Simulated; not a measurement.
# PrSe2Rb, PBE: a self-consistent calculation at fixed positions

Program: an electronic-structure code (development build), plane waves with its own PAW datasets. The cell is a slab in vacuum. It was generated, and needn't be a real material.

## Input

Lengths are in Å, energies in eV and positions fractional. Keys for the starting density, mixing and convergence are left out.

```yaml
crystal:
  lattice:
    - [8.279219, 0.0, 0.0]
    - [2.308543, -7.20617, 0.0]
    - [0.0, 0.0, 17.12416889]
  atoms:
    - { symbol: Pr, position: [0.499546, 0.245316, 0.50362555] }
    - { symbol: Se, position: [0.691444, 0.528947, 0.49868947] }
    - { symbol: Se, position: [0.28341, 0.997905, 0.49637446] }
    - { symbol: Rb, position: [0.995915, 0.729809, 0.50063614] }
kpoints:
  mp_grid: { grid: [3, 3, 1], shift: [0.5, 0.5, 0.0] }
magnetization:
  spin_polarized: true
scf:
  occupations: { method: fermi_dirac, width: 0.0709 }
hamiltonian:
  pseudopotentials: { kind: paw }
  xc: pbe
efield:
  axis: 3
  dipole_correction: true
  amplitude: -0.21
basis:
  ecutwfc: 420
```

## Result

- Free energy: -21140.8770 eV per cell, -5285.2192 eV per atom (its zero depends on the PAW datasets)
- Energy extrapolated to zero smearing: -21140.8414 eV per cell
- Valence electrons: 54
- k-points at the start of the run: 5
- Spin: collinear
- Total spin moment of the cell: about 2.1 μB

Electrons near each atom are the smooth valence density's integral over a sphere (radii in Å: Pr 1.40, Se 1.40, Rb 1.40). The spheres may overlap, only waves up to 11 Å⁻¹ are summed, and the values aren't ionic charges. The spin moments are the program's own, from other spheres that don't overlap.

| Atom | Electrons | Spin moment, μB |
|---|---|---|
| Pr 1 | 10.38 | 2.40 |
| Se 2 | 14.83 | -0.18 |
| Se 3 | 14.83 | -0.17 |
| Rb 4 | 7.43 | 0.00 |

Long-wave Fourier components of the smooth valence density, as the integral over the cell of the density times exp(-iG·r), in electrons:

| h k l | d, Å | Re | Im |
|---|---|---|---|
| 0 0 1 | 17.124 | -52.9 | -0.13 |
| 0 0 2 | 8.562 | 49.9 | 0.29 |
| 1 0 0 | 7.885 | -12.0 | -0.54 |
| 0 1 0 | 7.206 | -0.41 | -0.31 |
| 1 0 1 | 7.162 | 11.5 | 0.43 |
| 1 0 -1 | 7.162 | 12.0 | 0.63 |
| 0 1 1 | 6.642 | 0.63 | 0.06 |
| 0 1 -1 | 6.642 | 0.17 | 0.50 |
| 1 1 0 | 6.375 | -1.56 | -12.7 |
| 1 1 1 | 5.975 | 0.87 | 12.6 |
| 1 1 -1 | 5.975 | 2.19 | 12.5 |
| 1 0 2 | 5.800 | -10.7 | -0.32 |
| 1 0 -2 | 5.800 | -11.6 | -0.68 |
| 0 0 3 | 5.708 | -45.5 | -0.48 |

This state isn't known to be the ground state. An open f shell has many self-consistent states, and a run often ends in a higher one.
